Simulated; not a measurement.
# S3SeCu2Al2, r2SCAN: a self-consistent calculation at fixed positions

Program: an electronic-structure code (development build), plane waves with its own PAW datasets. The cell is a crystal's, with a point defect. It was generated, and needn't be a real material.

## Input

Lengths are in Å, energies in eV and positions fractional. Keys for the starting density, mixing and convergence are left out.

```yaml
crystal:
  lattice:
    - [0.027493, 5.218656, -0.008767]
    - [5.236501, 0.027493, 0.005617]
    - [2.626536, 2.631598, -5.103198]
  atoms:
    - { symbol: S, position: [0.342528, 0.37592, 0.778386] }
    - { symbol: S, position: [0.616781, 0.130018, 0.242064] }
    - { symbol: Se, position: [0.877901, 0.864232, 0.724811] }
    - { symbol: S, position: [0.165693, 0.630878, 0.218013] }
    - { symbol: Cu, position: [0.039067, 0.046525, 0.935315] }
    - { symbol: Cu, position: [0.740107, 0.268589, 0.496733] }
    - { symbol: Al, position: [0.533582, 0.476074, 0.009922] }
    - { symbol: Al, position: [0.245411, 0.760562, 0.486121] }
kpoints:
  mp_grid: { grid: [4, 4, 4], shift: [0.5, 0.0, 0.5] }
magnetization:
  spin_polarized: false
scf:
  occupations: { method: fermi_dirac }
  lower_state_search: "off"
hamiltonian:
  pseudopotentials: { kind: paw }
  xc: r2scan
total_charge: 2
basis:
  ecutwfc: 500
```

## Result

- Free energy: -22560.0040 eV per cell, -2820.0005 eV per atom (its zero depends on the PAW datasets)
- Energy extrapolated to zero smearing: -22559.9054 eV per cell
- Valence electrons: 76
- k-points at the start of the run: 32
- Spin: not polarised

Electrons near each atom are the smooth valence density's integral over a sphere (radii in Å: S 1.32, Se 1.40, Cu 1.40, Al 1.40). The spheres may overlap, only waves up to 11 Å⁻¹ are summed, and the values aren't ionic charges.

| Atom | Electrons |
|---|---|
| S 1 | 5.68 |
| S 2 | 5.57 |
| Se 3 | 15.39 |
| S 4 | 5.40 |
| Cu 5 | 18.80 |
| Cu 6 | 18.42 |
| Al 7 | 2.90 |
| Al 8 | 2.61 |

Long-wave Fourier components of the smooth valence density, as its integral over the cell times exp(-iG·r), in electrons:

| h k l | d, Å | Re | Im |
|---|---|---|---|
| 0 0 1 | 5.102 | -1.61 | 15.2 |
| 0 1 0 | 4.663 | 18.6 | -13.1 |
| 0 1 1 | 4.654 | 7.39 | 21.1 |
| 1 0 1 | 4.652 | 8.24 | -6.64 |
| 1 0 0 | 4.640 | 20.1 | 16.4 |
| 1 1 1 | 3.716 | -8.60 | -4.40 |
| 1 -1 0 | 3.677 | 8.89 | -2.35 |
| 1 1 2 | 3.005 | 33.5 | -14.4 |
| 1 1 0 | 3.002 | 27.5 | 10.4 |
| 1 -1 1 | 2.989 | 26.8 | 27.8 |
| 1 -1 -1 | 2.977 | 26.0 | -20.8 |
| 0 1 -1 | 2.855 | 17.0 | -1.99 |
| 1 0 2 | 2.854 | 7.25 | 13.6 |
| 0 1 2 | 2.849 | 9.20 | -14.9 |

This state isn't known to be the ground state.
